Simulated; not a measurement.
# Tl3Se3As, r2SCAN: a self-consistent calculation at fixed positions

Program: an electronic-structure code (development build), plane waves with its own PAW datasets. The cell is strained, with displaced atoms. It was generated, and needn't be a real material.

## Input

Lengths are in Å, energies in eV and positions fractional. Keys for the starting density, mixing and convergence are left out.

```yaml
crystal:
  lattice:
    - [4.843854, 2.757398, 2.310853]
    - [-4.874712, 2.799781, 2.324185]
    - [0.021276, -5.60915, 2.380129]
  atoms:
    - { symbol: Tl, position: [0.188789, 0.199517, 0.593053] }
    - { symbol: Tl, position: [0.576238, 0.19028, 0.186485] }
    - { symbol: Tl, position: [0.199156, 0.594893, 0.208794] }
    - { symbol: Se, position: [0.661061, 0.684039, 0.030286] }
    - { symbol: Se, position: [0.038821, 0.684243, 0.670498] }
    - { symbol: Se, position: [0.64249, 0.023007, 0.645687] }
    - { symbol: As, position: [0.754055, 0.766706, 0.757818] }
kpoints:
  mp_grid: { grid: [4, 4, 4], shift: [0.5, 0.0, 0.5] }
magnetization:
  spin_polarized: false
scf:
  occupations: { method: fermi_dirac }
  lower_state_search: "off"
hamiltonian:
  pseudopotentials: { kind: paw }
  xc: r2scan
basis:
  ecutwfc: 500
```

## Result

- Free energy: -55673.7390 eV per cell, -7953.3913 eV per atom (its zero depends on the PAW datasets)
- Energy extrapolated to zero smearing: -55673.7204 eV per cell
- Valence electrons: 102
- k-points at the start of the run: 32
- Spin: not polarised

Electrons near each atom are the smooth valence density's integral over a sphere (radii in Å: Tl 1.40, Se 1.40, As 1.40). The spheres may overlap, only waves up to 11 Å⁻¹ are summed, and the values aren't ionic charges.

| Atom | Electrons |
|---|---|
| Tl 1 | 11.21 |
| Tl 2 | 11.19 |
| Tl 3 | 11.20 |
| Se 4 | 15.37 |
| Se 5 | 15.29 |
| Se 6 | 15.32 |
| As 7 | 15.23 |

Long-wave Fourier components of the smooth valence density, as the integral over the cell of the density times exp(-iG·r), in electrons:

| h k l | d, Å | Re | Im |
|---|---|---|---|
| 0 0 1 | 5.420 | -2.82 | 19.8 |
| 0 1 0 | 5.382 | 2.38 | 22.8 |
| 1 0 0 | 5.352 | -4.29 | 17.6 |
| 0 1 -1 | 4.865 | 3.22 | -0.74 |
| 1 -1 0 | 4.859 | 2.25 | 1.65 |
| 1 0 -1 | 4.828 | 1.75 | 0.40 |
| 1 -1 1 | 3.624 | 11.2 | 11.8 |
| 1 -1 -1 | 3.612 | 9.40 | -11.7 |
| 1 1 -1 | 3.576 | 7.56 | 10.4 |
| 0 1 1 | 3.247 | -26.4 | 22.7 |
| 1 0 1 | 3.245 | -24.4 | 22.0 |
| 1 1 0 | 3.219 | -27.3 | 22.7 |
| 0 1 -2 | 2.910 | -2.53 | -0.97 |
| 1 -2 0 | 2.901 | -4.47 | -4.59 |

This state isn't known to be the ground state.
